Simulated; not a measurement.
# FeSnRu2, r2SCAN +U with spin-orbit coupling: a self-consistent calculation at fixed positions

Program: an electronic-structure code (development build), plane waves with its own PAW datasets. The cell matches entry 1523355 of the Crystallography Open Database, at 1.015 times its volume per atom.

## Input

Lengths are in Å, energies in eV and positions fractional. Keys for the starting density, mixing and convergence are left out.

```yaml
crystal:
  lattice:
    - [0.0, 3.116139, 3.116139]
    - [3.116139, 0.0, 3.116139]
    - [3.116139, 3.116139, 0.0]
  atoms:
    - { symbol: Fe, position: [0.0, 0.0, 0.0] }
    - { symbol: Sn, position: [0.5, 0.5, 0.5] }
    - { symbol: Ru, position: [0.25, 0.25, 0.25] }
    - { symbol: Ru, position: [0.75, 0.75, 0.75] }
kpoints:
  mp_grid: { grid: [5, 5, 5], shift: [0.0, 0.0, 0.0] }
magnetization:
  noncollinear: true
  spin_orbit: true
scf:
  occupations: { method: fermi_dirac, width: 0.1002 }
hamiltonian:
  pseudopotentials: { kind: paw_fr }
  xc: r2scan
  hubbard:
    projectors: all-electron-ortho-atomic
    sites: [{ species: Fe, l: d, u_eff: 6.55 }]
basis:
  ecutwfc: 500
```

## Result

- Free energy: -22275.7131 eV per cell, -5568.9283 eV per atom (its zero depends on the PAW datasets)
- Energy extrapolated to zero smearing: -22275.6462 eV per cell
- Valence electrons: 62
- k-points at the start of the run: 63 (the crystal's symmetry wasn't imposed)
- Spin: spinor wavefunctions, with every site's spin moment under 0.01 μB

Electrons near each atom are the smooth valence density's integral over a sphere (radii in Å: Fe 1.40, Sn 1.40, Ru 1.40). The spheres may overlap, only waves up to 11 Å⁻¹ are summed, and the values aren't ionic charges.

| Atom | Electrons |
|---|---|
| Fe 1 | 15.51 |
| Sn 2 | 12.63 |
| Ru 3 | 15.22 |
| Ru 4 | 15.22 |

Eigenvalues of the Hubbard occupation matrices (spin and orbital together):

- Fe 1 3d: 0.05 0.05 0.26 0.26 0.96 0.96 0.96 0.96 0.99 0.99

Long-wave Fourier components of the smooth valence density, as its integral over the cell times exp(-iG·r), in electrons:

| h k l | d, Å | Re | Im |
|---|---|---|---|
| 0 0 1 | 3.598 | 3.08 | 0.00 |
| 0 1 0 | 3.598 | 3.08 | 0.00 |
| 1 0 0 | 3.598 | 3.08 | 0.00 |
| 1 1 1 | 3.598 | 3.08 | 0.00 |
| 0 1 1 | 3.116 | -0.04 | 0.00 |
| 1 0 1 | 3.116 | -0.04 | 0.00 |
| 1 1 0 | 3.116 | 0.07 | 0.00 |
| 0 1 -1 | 2.203 | 28.5 | 0.00 |
| 1 0 -1 | 2.203 | 28.5 | 0.00 |
| 1 1 2 | 2.203 | 28.4 | 0.00 |
| 1 2 1 | 2.203 | 28.5 | 0.00 |
| 1 -1 0 | 2.203 | 28.4 | 0.00 |
| 2 1 1 | 2.203 | 28.5 | 0.00 |
| 0 1 2 | 1.879 | 3.08 | 0.00 |

A later search on this cell and these settings reached a state 864 meV per atom lower, so the state above isn't the ground state.
